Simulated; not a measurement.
# In2ZnTe4, r2SCAN: a self-consistent calculation at fixed positions

Program: an electronic-structure code (development build), plane waves with its own PAW datasets. The cell is a known structure type with other elements put in, at an estimated volume, with no exact symmetry. It was generated, and needn't be a real material.

## Input

Lengths are in Å, energies in eV and positions fractional. Keys for the starting density, mixing and convergence are left out.

```yaml
crystal:
  lattice:
    - [-0.01091796, 6.02854587, -0.00619764]
    - [6.02399639, -0.01091796, -0.00041772]
    - [3.00696483, 3.01512565, -6.13975382]
  atoms:
    - { symbol: In, position: [0.483508, 0.477214, 0.999512] }
    - { symbol: Zn, position: [0.011913, 0.98903, 0.998325] }
    - { symbol: In, position: [0.731679, 0.252927, 0.512592] }
    - { symbol: Te, position: [0.383923, 0.395803, 0.747662] }
    - { symbol: Te, position: [0.615551, 0.108477, 0.262578] }
    - { symbol: Te, position: [0.884322, 0.889965, 0.742057] }
    - { symbol: Te, position: [0.124226, 0.61609, 0.247374] }
kpoints:
  mp_grid: { grid: [4, 4, 3], shift: [0.5, 0.5, 0.0] }
magnetization:
  spin_polarized: false
scf:
  occupations: { method: fermi_dirac, width: 0.0786 }
  lower_state_search: "off"
hamiltonian:
  pseudopotentials: { kind: paw }
  xc: r2scan
basis:
  ecutwfc: 500
```

## Result

- Free energy: -42530.3322 eV per cell, -6075.7617 eV per atom (its zero depends on the PAW datasets)
- Energy extrapolated to zero smearing: -42530.3322 eV per cell
- Valence electrons: 102
- k-points at the start of the run: 24
- Spin: not polarised

Electrons near each atom are the smooth valence density's integral over a sphere (radii in Å: In 1.40, Zn 1.40, Te 1.40). The spheres may overlap, only waves up to 11 Å⁻¹ are summed, and the values aren't ionic charges.

| Atom | Electrons |
|---|---|
| In 1 | 11.74 |
| Zn 2 | 11.21 |
| In 3 | 11.72 |
| Te 4 | 14.40 |
| Te 5 | 14.24 |
| Te 6 | 14.25 |
| Te 7 | 14.31 |

Long-wave Fourier components of the smooth valence density, as the integral over the cell of the density times exp(-iG·r), in electrons:

| h k l | d, Å | Re | Im |
|---|---|---|---|
| 0 0 1 | 6.136 | 9.04 | 1.02 |
| 1 0 1 | 5.415 | 0.36 | -13.0 |
| 0 1 1 | 5.408 | -0.21 | 9.59 |
| 0 1 0 | 5.407 | -0.08 | -10.4 |
| 1 0 0 | 5.407 | -1.75 | 8.06 |
| 1 -1 0 | 4.269 | 9.61 | -0.58 |
| 1 1 1 | 4.253 | 9.50 | 7.45 |
| 1 -1 1 | 3.507 | 25.9 | 41.5 |
| 1 -1 -1 | 3.502 | 25.9 | -42.6 |
| 1 1 2 | 3.498 | 24.6 | -40.7 |
| 1 1 0 | 3.493 | 27.0 | 44.9 |
| 1 0 2 | 3.388 | 0.56 | 5.29 |
| 0 1 2 | 3.385 | 1.09 | -8.20 |
| 0 1 -1 | 3.384 | -0.95 | 8.44 |

This state isn't known to be the ground state.
